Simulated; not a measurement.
# Rb2PdCl4, a composed functional: a self-consistent calculation at fixed positions

Program: an electronic-structure code (development build), plane waves with its own PAW datasets. The cell is a known structure type with other elements put in, at an estimated volume. It was generated, and needn't be a real material.

## Input

Lengths are in Å, energies in eV and positions fractional. Keys for the starting density, mixing and convergence are left out.

```yaml
crystal:
  lattice:
    - [7.348133, 0.0, 0.0]
    - [0.0, 7.348133, 0.0]
    - [0.0, 0.0, 4.636504]
  atoms:
    - { symbol: Rb, position: [0.0, 0.5, 0.5] }
    - { symbol: Rb, position: [0.5, 0.0, 0.5] }
    - { symbol: Pd, position: [0.0, 0.0, 0.0] }
    - { symbol: Cl, position: [0.221, 0.221, 0.0] }
    - { symbol: Cl, position: [0.779, 0.221, 0.0] }
    - { symbol: Cl, position: [0.779, 0.779, 0.0] }
    - { symbol: Cl, position: [0.221, 0.779, 0.0] }
kpoints:
  mp_grid: { grid: [3, 3, 4], shift: [0.0, 0.0, 0.0] }
magnetization:
  spin_polarized: false
scf:
  occupations: { method: tetrahedron }
  lower_state_search: "off"
hamiltonian:
  pseudopotentials: { kind: paw }
  xc: { exchange: r2scan, correlation: pbe }
basis:
  ecutwfc: 500
```

## Result

- Free energy: -17886.5201 eV per cell, -2555.2172 eV per atom (its zero depends on the PAW datasets)
- Valence electrons: 64
- k-points at the start of the run: 9
- Spin: not polarised

Electrons near each atom are the smooth valence density's integral over a sphere (radii in Å: Rb 1.40, Pd 1.40, Cl 1.28). The spheres may overlap, only waves up to 11 Å⁻¹ are summed, and the values aren't ionic charges.

| Atom | Electrons |
|---|---|
| Rb 1 | 7.46 |
| Rb 2 | 7.46 |
| Pd 3 | 17.43 |
| Cl 4 | 6.29 |
| Cl 5 | 6.29 |
| Cl 6 | 6.29 |
| Cl 7 | 6.29 |

Long-wave Fourier components of the smooth valence density, as its integral over the cell times exp(-iG·r), in electrons:

| h k l | d, Å | Re | Im |
|---|---|---|---|
| 0 1 0 | 7.348 | 21.2 | 0.00 |
| 1 0 0 | 7.348 | 21.2 | 0.00 |
| 1 1 0 | 5.196 | 2.76 | 0.00 |
| 1 -1 0 | 5.196 | 2.76 | 0.00 |
| 0 0 1 | 4.636 | 23.8 | 0.00 |
| 0 1 1 | 3.921 | 17.0 | 0.00 |
| 0 1 -1 | 3.921 | 17.0 | 0.00 |
| 1 0 1 | 3.921 | 17.0 | 0.00 |
| 1 0 -1 | 3.921 | 17.0 | 0.00 |
| 0 2 0 | 3.674 | 6.84 | 0.00 |
| 2 0 0 | 3.674 | 6.84 | 0.00 |
| 1 1 1 | 3.459 | 23.1 | 0.00 |
| 1 1 -1 | 3.459 | 23.1 | 0.00 |
| 1 -1 1 | 3.459 | 23.1 | 0.00 |

This state isn't known to be the ground state.
